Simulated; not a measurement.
# Fe, HSE06: a self-consistent calculation at fixed positions

Program: an electronic-structure code (development build), plane waves with its own PAW datasets. The cell matches entry 9012706 of the Crystallography Open Database, at 0.858 times its volume per atom.

## Input

Lengths are in Å, energies in eV and positions fractional. Keys for the starting density, mixing and convergence are left out.

```yaml
crystal:
  lattice:
    - [0.0, 1.729003, 1.729003]
    - [1.729003, 0.0, 1.729003]
    - [1.729003, 1.729003, 0.0]
  atoms:
    - { symbol: Fe, position: [0.0, 0.0, 0.0], spin: 4.0 }
kpoints:
  mp_grid: { grid: [9, 9, 9], shift: [0, 0, 0] }
magnetization:
  spin_polarized: true
scf:
  occupations: { method: fermi_dirac, width: 0.0941 }
hamiltonian:
  pseudopotentials: { kind: paw }
  xc: hse06
basis:
  ecutwfc: 420
```

## Result

- Free energy: -4478.6929 eV per cell, -4478.6929 eV per atom (its zero depends on the PAW datasets)
- Energy extrapolated to zero smearing: -4478.6876 eV per cell
- Valence electrons: 16
- k-points at the start of the run: 35
- Spin: collinear
- Total spin moment of the cell: about 2.9 μB

Electrons near each atom are the smooth valence density's integral over a sphere (radii in Å: Fe 1.40). The spheres may overlap, only waves up to 11 Å⁻¹ are summed, and the values aren't ionic charges. The spin moments are the program's own, from other spheres that don't overlap.

| Atom | Electrons | Spin moment, μB |
|---|---|---|
| Fe 1 | 16.41 | 3.00 |

Long-wave Fourier components of the smooth valence density, as its integral over the cell times exp(-iG·r), in electrons:

| h k l | d, Å | Re | Im |
|---|---|---|---|
| 0 0 1 | 1.996 | 8.34 | 0.00 |
| 0 1 0 | 1.996 | 8.34 | 0.00 |
| 1 0 0 | 1.996 | 8.34 | 0.00 |
| 1 1 1 | 1.996 | 8.34 | 0.00 |
| 0 1 1 | 1.729 | 7.13 | 0.00 |
| 1 0 1 | 1.729 | 7.13 | 0.00 |
| 1 1 0 | 1.729 | 7.13 | 0.00 |
| 0 1 -1 | 1.223 | 4.17 | 0.00 |
| 1 0 -1 | 1.223 | 4.17 | 0.00 |
| 1 1 2 | 1.223 | 4.17 | 0.00 |
| 1 2 1 | 1.223 | 4.17 | 0.00 |
| 1 -1 0 | 1.223 | 4.17 | 0.00 |
| 2 1 1 | 1.223 | 4.17 | 0.00 |
| 0 1 2 | 1.043 | 2.78 | 0.00 |

This state isn't known to be the ground state.
